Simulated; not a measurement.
# RbZn4P3C, a composed functional: a self-consistent calculation at fixed positions

Program: an electronic-structure code (development build), plane waves with its own PAW datasets. The cell is a crystal's, with a point defect. It was generated, and needn't be a real material.

## Input

Lengths are in Å, energies in eV and positions fractional. Keys for the starting density, mixing and convergence are left out.

```yaml
crystal:
  lattice:
    - [4.229056, -0.066617, -0.002388]
    - [-0.066617, 4.274176, -0.037182]
    - [-0.005922, -0.09223, 10.565563]
  atoms:
    - { symbol: Rb, position: [0.995855, 0.002148, 0.502557] }
    - { symbol: Zn, position: [0.981752, 0.474703, 0.153527] }
    - { symbol: Zn, position: [0.516989, 0.965907, 0.163522] }
    - { symbol: Zn, position: [0.015832, 0.49528, 0.840458] }
    - { symbol: Zn, position: [0.487348, 0.016408, 0.837845] }
    - { symbol: P, position: [0.527365, 0.520074, 0.288478] }
    - { symbol: P, position: [0.495736, 0.491461, 0.704368] }
    - { symbol: P, position: [0.998592, 0.971796, 0.008358] }
    - { symbol: C, position: [0.374606, 0.534206, 0.994784] }
kpoints:
  mp_grid: { grid: [4, 4, 2], shift: [0.5, 0.5, 0.0] }
magnetization:
  spin_polarized: false
scf:
  occupations: { method: fermi_dirac, width: 0.0284 }
  lower_state_search: "off"
hamiltonian:
  pseudopotentials: { kind: paw }
  xc: { exchange: { b88: 0.78, rpbe: 0.22 }, correlation: pbe }
basis:
  ecutwfc: 420
```

## Result

- Free energy: -19112.9235 eV per cell, -2123.6582 eV per atom (its zero depends on the PAW datasets)
- Energy extrapolated to zero smearing: -19112.9155 eV per cell
- Valence electrons: 76
- k-points at the start of the run: 16
- Spin: not polarised

Electrons near each atom are the smooth valence density's integral over a sphere (radii in Å: Rb 1.40, Zn 1.40, P 1.39, C 1.06). The spheres may overlap, only waves up to 11 Å⁻¹ are summed, and the values aren't ionic charges.

| Atom | Electrons |
|---|---|
| Rb 1 | 7.47 |
| Zn 2 | 11.24 |
| Zn 3 | 11.20 |
| Zn 4 | 11.22 |
| Zn 5 | 11.08 |
| P 6 | 4.38 |
| P 7 | 4.36 |
| P 8 | 4.37 |
| C 9 | 3.22 |

Long-wave Fourier components of the smooth valence density, as its integral over the cell times exp(-iG·r), in electrons:

| h k l | d, Å | Re | Im |
|---|---|---|---|
| 0 0 1 | 10.564 | 22.6 | 0.14 |
| 0 0 2 | 5.282 | -10.4 | -0.88 |
| 0 1 0 | 4.272 | -0.59 | 0.55 |
| 1 0 0 | 4.228 | 0.48 | -1.07 |
| 0 1 -1 | 3.985 | -6.93 | 0.98 |
| 0 1 1 | 3.937 | -2.73 | 0.35 |
| 1 0 -1 | 3.927 | -6.50 | -2.14 |
| 1 0 1 | 3.923 | 1.16 | -1.90 |
| 0 0 3 | 3.522 | -32.5 | -0.41 |
| 0 1 -2 | 3.350 | 5.78 | 0.84 |
| 1 0 -2 | 3.303 | 6.86 | -1.37 |
| 1 0 2 | 3.298 | 13.1 | -2.64 |
| 0 1 2 | 3.294 | 7.98 | 0.82 |
| 1 -1 0 | 3.053 | -22.2 | 4.28 |

This state isn't known to be the ground state.
